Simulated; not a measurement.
# Sc2Au2, a composed functional: a self-consistent calculation at fixed positions

Program: an electronic-structure code (development build), plane waves with its own PAW datasets. The cell is strained, with displaced atoms. It was generated, and needn't be a real material.

## Input

Lengths are in Å, energies in eV and positions fractional. Keys for the starting density, mixing and convergence are left out.

```yaml
crystal:
  lattice:
    - [6.638497, -0.054324, 0.011226]
    - [-0.027162, 3.370858, -0.007455]
    - [0.005613, -0.007455, 3.329557]
  atoms:
    - { symbol: Sc, position: [0.226259, 0.488935, 0.441968] }
    - { symbol: Sc, position: [0.71808, 0.434698, 0.412865] }
    - { symbol: Au, position: [0.997885, 0.983825, 0.002493] }
    - { symbol: Au, position: [0.471536, 0.966828, 0.000158] }
kpoints:
  mp_grid: { grid: [3, 5, 5], shift: [0.0, 0.5, 0.5] }
magnetization:
  spin_polarized: false
scf:
  occupations: { method: gaussian, width: 0.0534 }
  lower_state_search: "off"
hamiltonian:
  pseudopotentials: { kind: paw }
  xc: { exchange: { slater: 0.24, pbe: 0.76 }, correlation: pbe }
basis:
  ecutwfc: 420
```

## Result

- Free energy: -30359.0233 eV per cell, -7589.7558 eV per atom (its zero depends on the PAW datasets)
- Energy extrapolated to zero smearing: -30359.0196 eV per cell
- Valence electrons: 60
- k-points at the start of the run: 38
- Spin: not polarised

Electrons near each atom are the smooth valence density's integral over a sphere (radii in Å: Sc 1.40, Au 1.40). The spheres may overlap, only waves up to 11 Å⁻¹ are summed, and the values aren't ionic charges.

| Atom | Electrons |
|---|---|
| Sc 1 | 9.70 |
| Sc 2 | 9.59 |
| Au 3 | 17.98 |
| Au 4 | 18.01 |

Long-wave Fourier components of the smooth valence density, as its integral over the cell times exp(-iG·r), in electrons:

| h k l | d, Å | Re | Im |
|---|---|---|---|
| 1 0 0 | 6.638 | -0.21 | -2.91 |
| 0 1 0 | 3.370 | 12.2 | 0.72 |
| 0 0 1 | 3.329 | 13.3 | -6.32 |
| 2 0 0 | 3.319 | 11.8 | 0.08 |
| 1 -1 0 | 3.025 | -1.85 | -0.53 |
| 1 1 0 | 2.986 | 3.01 | -2.06 |
| 1 0 1 | 2.980 | 1.35 | -1.20 |
| 1 0 -1 | 2.972 | -0.60 | -1.49 |
| 2 -1 0 | 2.384 | 28.0 | 1.76 |
| 0 1 -1 | 2.374 | 27.5 | 0.81 |
| 0 1 1 | 2.364 | 25.1 | 8.75 |
| 2 0 1 | 2.354 | 24.1 | 10.3 |
| 2 0 -1 | 2.347 | 27.0 | 2.46 |
| 2 1 0 | 2.346 | 24.3 | 11.3 |

This state isn't known to be the ground state.
